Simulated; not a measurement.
# Co6MgP4, r2SCAN: a self-consistent calculation at fixed positions

Program: an electronic-structure code (development build), plane waves with its own PAW datasets. The cell is disordered. It was generated, and needn't be a real material.

## Input

Lengths are in Å, energies in eV and positions fractional. Keys for the starting density, mixing and convergence are left out.

```yaml
crystal:
  lattice:
    - [5.698024, 0.063445, -0.596187]
    - [0.409156, 4.625716, 0.76267]
    - [0.19053, -0.471803, 4.767806]
  atoms:
    - { symbol: Co, position: [0.214994, 0.606265, 0.71254] }
    - { symbol: Co, position: [0.22853, 0.801602, 0.249247] }
    - { symbol: Co, position: [0.863188, 0.347072, 0.745349] }
    - { symbol: Co, position: [0.846572, 0.981555, 0.086476] }
    - { symbol: Co, position: [0.537061, 0.080823, 0.369899] }
    - { symbol: Co, position: [0.44369, 0.169463, 0.825244] }
    - { symbol: Mg, position: [0.152658, 0.315348, 0.146073] }
    - { symbol: P, position: [0.635854, 0.748421, 0.77644] }
    - { symbol: P, position: [0.911194, 0.922444, 0.560191] }
    - { symbol: P, position: [0.51591, 0.503158, 0.119054] }
    - { symbol: P, position: [0.840622, 0.566761, 0.325385] }
kpoints:
  mp_grid: { grid: [3, 4, 4], shift: [0.5, 0.0, 0.5] }
magnetization:
  spin_polarized: false
scf:
  occupations: { method: gaussian, width: 0.0492 }
  lower_state_search: "off"
hamiltonian:
  pseudopotentials: { kind: paw }
  xc: r2scan
basis:
  ecutwfc: 500
```

## Result

- Free energy: -35745.6669 eV per cell, -3249.6061 eV per atom (its zero depends on the PAW datasets)
- Energy extrapolated to zero smearing: -35745.6586 eV per cell
- Valence electrons: 132
- k-points at the start of the run: 24
- Spin: not polarised

Electrons near each atom are the smooth valence density's integral over a sphere (radii in Å: Co 1.39, Mg 1.40, P 1.39). The spheres may overlap, only waves up to 11 Å⁻¹ are summed, and the values aren't ionic charges.

| Atom | Electrons |
|---|---|
| Co 1 | 16.93 |
| Co 2 | 17.09 |
| Co 3 | 17.30 |
| Co 4 | 17.47 |
| Co 5 | 17.18 |
| Co 6 | 17.10 |
| Mg 7 | 9.87 |
| P 8 | 5.54 |
| P 9 | 5.53 |
| P 10 | 5.59 |
| P 11 | 5.51 |

Long-wave Fourier components of the smooth valence density, as its integral over the cell times exp(-iG·r), in electrons:

| h k l | d, Å | Re | Im |
|---|---|---|---|
| 1 0 0 | 5.697 | -1.09 | -6.79 |
| 0 0 1 | 4.772 | 9.12 | 1.73 |
| 0 1 0 | 4.678 | 12.8 | -9.04 |
| 1 0 -1 | 3.793 | 11.1 | 2.11 |
| 1 1 0 | 3.777 | 0.93 | 24.5 |
| 1 0 1 | 3.537 | 3.33 | 3.03 |
| 1 -1 0 | 3.473 | -32.2 | 2.69 |
| 0 1 1 | 3.470 | 19.7 | -31.8 |
| 0 1 -1 | 3.224 | -9.87 | 19.0 |
| 1 1 1 | 2.979 | 4.31 | -1.06 |
| 1 -1 -1 | 2.949 | 18.4 | 17.1 |
| 1 1 -1 | 2.944 | 0.46 | 7.05 |
| 2 0 0 | 2.848 | -9.71 | 12.1 |
| 1 -1 1 | 2.686 | 19.8 | -2.72 |

This state isn't known to be the ground state.
